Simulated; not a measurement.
# AuYb, a composed functional +U: a self-consistent calculation at fixed positions

Program: an electronic-structure code (development build), plane waves with its own PAW datasets. The cell matches entry 2310080 of the Crystallography Open Database, at 1.023 times its volume per atom.

## Input

Lengths are in Å, energies in eV and positions fractional. Keys for the starting density, mixing and convergence are left out.

```yaml
crystal:
  lattice:
    - [3.5899925, 0.0, 0.0]
    - [0.0, 3.5899925, 0.0]
    - [0.0, 0.0, 3.5899925]
  atoms:
    - { symbol: Au, position: [0.0, 0.0, 0.0] }
    - { symbol: Yb, position: [0.5, 0.5, 0.5] }
kpoints:
  mp_grid: { grid: [5, 5, 5], shift: [0.5, 0.5, 0.5] }
magnetization:
  spin_polarized: false
scf:
  occupations: { method: fermi_dirac, width: 0.1104 }
hamiltonian:
  pseudopotentials: { kind: paw }
  xc: { exchange: { rpbe: 0.77, pbe: 0.23 }, correlation: lyp }
  hubbard: { projectors: atomic, sites: [{ species: Yb, l: f, u_eff: 4.12 }] }
basis:
  ecutwfc: 420
```

## Result

- Free energy: -26941.0234 eV per cell, -13470.5117 eV per atom (its zero depends on the PAW datasets)
- Energy extrapolated to zero smearing: -26941.0127 eV per cell
- Valence electrons: 43
- k-points at the start of the run: 10
- Spin: not polarised

Electrons near each atom are the smooth valence density's integral over a sphere (radii in Å: Au 1.40, Yb 1.40). The spheres may overlap, only waves up to 11 Å⁻¹ are summed, and the values aren't ionic charges.

| Atom | Electrons |
|---|---|
| Au 1 | 17.90 |
| Yb 2 | 22.16 |

Eigenvalues of the Hubbard occupation matrices (for one spin):

- Yb 2 4f: 0.99 0.99 0.99 0.99 0.99 0.99 0.99

Long-wave Fourier components of the smooth valence density, as its integral over the cell times exp(-iG·r), in electrons:

| h k l | d, Å | Re | Im |
|---|---|---|---|
| 0 0 1 | 3.590 | -4.64 | 0.00 |
| 0 1 0 | 3.590 | -4.64 | 0.00 |
| 1 0 0 | 3.590 | -4.64 | 0.00 |
| 0 1 1 | 2.538 | 24.7 | 0.00 |
| 0 1 -1 | 2.538 | 24.7 | 0.00 |
| 1 0 1 | 2.538 | 24.7 | 0.00 |
| 1 0 -1 | 2.538 | 24.7 | 0.00 |
| 1 1 0 | 2.538 | 24.7 | 0.00 |
| 1 -1 0 | 2.538 | 24.7 | 0.00 |
| 1 1 1 | 2.073 | -5.10 | 0.00 |
| 1 1 -1 | 2.073 | -5.10 | 0.00 |
| 1 -1 1 | 2.073 | -5.10 | 0.00 |
| 1 -1 -1 | 2.073 | -5.10 | 0.00 |
| 0 0 2 | 1.795 | 16.3 | 0.00 |

This state isn't known to be the ground state.
